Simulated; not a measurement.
# TaF3, PBE with spin-orbit coupling: a self-consistent calculation at fixed positions

Program: an electronic-structure code (development build), plane waves with its own PAW datasets. The cell matches entry 2311073 of the Crystallography Open Database, at 0.970 times its volume per atom.

## Input

Lengths are in Å, energies in eV and positions fractional. Keys for the starting density, mixing and convergence are left out.

```yaml
crystal:
  lattice:
    - [3.86194714, 0.0, 0.0]
    - [0.0, 3.86194714, 0.0]
    - [0.0, 0.0, 3.86194714]
  atoms:
    - { symbol: Ta, position: [0.0, 0.0, 0.0] }
    - { symbol: F, position: [0.5, 0.0, 0.0] }
    - { symbol: F, position: [0.0, 0.5, 0.0] }
    - { symbol: F, position: [0.0, 0.0, 0.5] }
kpoints:
  mp_grid: { grid: [5, 5, 5], shift: [0.5, 0.5, 0.5] }
magnetization:
  noncollinear: true
  spin_orbit: true
scf:
  occupations: { method: fermi_dirac }
hamiltonian:
  pseudopotentials: { kind: paw_fr }
  xc: pbe
basis:
  ecutwfc: 420
```

## Result

- Free energy: -12380.0721 eV per cell, -3095.0180 eV per atom (its zero depends on the PAW datasets)
- Energy extrapolated to zero smearing: -12380.0146 eV per cell
- Valence electrons: 34
- k-points at the start of the run: 10
- Spin: spinor wavefunctions, with every site's spin moment under 0.01 μB

Electrons near each atom are the smooth valence density's integral over a sphere (radii in Å: Ta 1.40, F 0.96). The spheres may overlap, only waves up to 11 Å⁻¹ are summed, and the values aren't ionic charges.

| Atom | Electrons |
|---|---|
| Ta 1 | 12.41 |
| F 2 | 6.86 |
| F 3 | 6.86 |
| F 4 | 6.86 |

Long-wave Fourier components of the smooth valence density, as its integral over the cell times exp(-iG·r), in electrons:

| h k l | d, Å | Re | Im |
|---|---|---|---|
| 0 0 1 | 3.862 | 14.4 | 0.00 |
| 0 1 0 | 3.862 | 14.4 | 0.00 |
| 1 0 0 | 3.862 | 14.4 | 0.00 |
| 0 1 1 | 2.731 | 0.76 | 0.00 |
| 0 1 -1 | 2.731 | 0.76 | 0.00 |
| 1 0 1 | 2.731 | 0.76 | 0.00 |
| 1 0 -1 | 2.731 | 0.76 | 0.00 |
| 1 1 0 | 2.731 | 0.76 | 0.00 |
| 1 -1 0 | 2.731 | 0.76 | 0.00 |
| 1 1 1 | 2.230 | -8.91 | 0.00 |
| 1 1 -1 | 2.230 | -8.91 | 0.00 |
| 1 -1 1 | 2.230 | -8.91 | 0.00 |
| 1 -1 -1 | 2.230 | -8.91 | 0.00 |
| 0 0 2 | 1.931 | 14.8 | 0.00 |

A later search on this cell and these settings reached a state 7.6 meV per atom lower, so the state above isn't the ground state.
